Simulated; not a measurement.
# PdZr, LDA with spin-orbit coupling: a self-consistent calculation at fixed positions

Program: an electronic-structure code (development build), plane waves with its own PAW datasets. The cell is a known structure type with other elements put in, at an estimated volume. It was generated, and needn't be a real material.

## Input

Lengths are in Å, energies in eV and positions fractional. Keys for the starting density, mixing and convergence are left out.

```yaml
crystal:
  lattice:
    - [3.325432, 0.0, 0.0]
    - [0.0, 3.325432, 0.0]
    - [0.0, 0.0, 3.325432]
  atoms:
    - { symbol: Pd, position: [0.0, 0.0, 0.0] }
    - { symbol: Zr, position: [0.5, 0.5, 0.5] }
kpoints:
  mp_grid: { grid: [5, 5, 5], shift: [0.5, 0.5, 0.5] }
magnetization:
  noncollinear: true
  spin_orbit: true
scf:
  occupations: { method: fermi_dirac }
hamiltonian:
  pseudopotentials: { kind: paw_fr }
  xc: lda
basis:
  ecutwfc: 420
```

## Result

- Free energy: -10926.1285 eV per cell, -5463.0643 eV per atom (its zero depends on the PAW datasets)
- Energy extrapolated to zero smearing: -10926.0888 eV per cell
- Valence electrons: 30
- k-points at the start of the run: 10
- Spin: spinor wavefunctions, with every site's spin moment under 0.01 μB

Electrons near each atom are the smooth valence density's integral over a sphere (radii in Å: Pd 1.40, Zr 1.40). The spheres may overlap, only waves up to 11 Å⁻¹ are summed, and the values aren't ionic charges.

| Atom | Electrons |
|---|---|
| Pd 1 | 17.44 |
| Zr 2 | 10.06 |

Long-wave Fourier components of the smooth valence density, as the integral over the cell of the density times exp(-iG·r), in electrons:

| h k l | d, Å | Re | Im |
|---|---|---|---|
| 0 0 1 | 3.325 | 5.97 | 0.00 |
| 0 1 0 | 3.325 | 5.97 | 0.00 |
| 1 0 0 | 3.325 | 5.97 | 0.00 |
| 0 1 1 | 2.351 | 13.3 | 0.00 |
| 0 1 -1 | 2.351 | 13.3 | 0.00 |
| 1 0 1 | 2.351 | 13.3 | 0.00 |
| 1 0 -1 | 2.351 | 13.3 | 0.00 |
| 1 1 0 | 2.351 | 13.3 | 0.00 |
| 1 -1 0 | 2.351 | 13.3 | 0.00 |
| 1 1 1 | 1.920 | 3.92 | 0.00 |
| 1 1 -1 | 1.920 | 3.92 | 0.00 |
| 1 -1 1 | 1.920 | 3.92 | 0.00 |
| 1 -1 -1 | 1.920 | 3.92 | 0.00 |
| 0 0 2 | 1.663 | 7.33 | 0.00 |

This state isn't known to be the ground state.
